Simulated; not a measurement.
# O4Na2Cu2, r2SCAN: a self-consistent calculation at fixed positions

Program: an electronic-structure code (development build), plane waves with its own PAW datasets. The cell matches entry 1527508 of the Crystallography Open Database, at 0.965 times its volume per atom.

## Input

Lengths are in Å, energies in eV and positions fractional. Keys for the starting density, mixing and convergence are left out.

```yaml
crystal:
  lattice:
    - [5.43092136, 0.0, 0.0]
    - [-4.07354676, 5.18400021, 0.0]
    - [-1.35919282, -0.03317249, 3.13923263]
  atoms:
    - { symbol: O, position: [0.4025, 0.23, 0.92] }
    - { symbol: O, position: [0.9025, 0.23, 0.92] }
    - { symbol: O, position: [0.0975, 0.77, 0.08] }
    - { symbol: O, position: [0.5975, 0.77, 0.08] }
    - { symbol: Na, position: [0.25, 0.5, 0.5] }
    - { symbol: Na, position: [0.75, 0.5, 0.5] }
    - { symbol: Cu, position: [0.0, 0.0, 0.0] }
    - { symbol: Cu, position: [0.5, 0.0, 0.0] }
kpoints:
  mp_grid: { grid: [5, 4, 6], shift: [0.0, 0.0, 0.5] }
magnetization:
  spin_polarized: true
scf:
  occupations: { method: fermi_dirac }
hamiltonian:
  pseudopotentials: { kind: paw }
  xc: r2scan
basis:
  ecutwfc: 500
```

## Result

- Free energy: -18512.8568 eV per cell, -2314.1071 eV per atom (its zero depends on the PAW datasets)
- Energy extrapolated to zero smearing: -18512.8552 eV per cell
- Valence electrons: 80
- k-points at the start of the run: 60
- Spin: collinear, with every site's spin moment under 0.01 μB

Electrons near each atom are the smooth valence density's integral over a sphere (radii in Å: O 0.95, Na 1.40, Cu 1.40). The spheres may overlap, only waves up to 11 Å⁻¹ are summed, and the values aren't ionic charges.

| Atom | Electrons |
|---|---|
| O 1 | 5.70 |
| O 2 | 5.70 |
| O 3 | 5.70 |
| O 4 | 5.70 |
| Na 5 | 8.53 |
| Na 6 | 8.53 |
| Cu 7 | 19.89 |
| Cu 8 | 19.89 |

Long-wave Fourier components of the smooth valence density, as the integral over the cell of the density times exp(-iG·r), in electrons:

| h k l | d, Å | Re | Im |
|---|---|---|---|
| 0 1 0 | 5.184 | 21.0 | 0.00 |
| 0 0 1 | 3.139 | 31.8 | 0.00 |
| 0 1 -1 | 2.698 | 33.9 | 0.00 |
| 0 1 1 | 2.673 | 49.4 | 0.00 |
| 0 2 0 | 2.592 | 23.6 | 0.00 |
| 2 -1 -1 | 2.426 | 5.19 | 0.00 |
| 2 -2 0 | 2.425 | 5.19 | 0.00 |
| 2 -2 -1 | 2.421 | 24.4 | 0.00 |
| 2 -1 0 | 2.421 | 24.4 | 0.00 |
| 2 0 -1 | 2.026 | 43.2 | 0.00 |
| 2 -3 0 | 2.025 | 43.2 | 0.00 |
| 2 -3 -1 | 2.018 | 16.3 | 0.00 |
| 2 0 0 | 2.017 | 16.3 | 0.00 |
| 0 2 -1 | 2.009 | 0.40 | 0.00 |

This state isn't known to be the ground state.
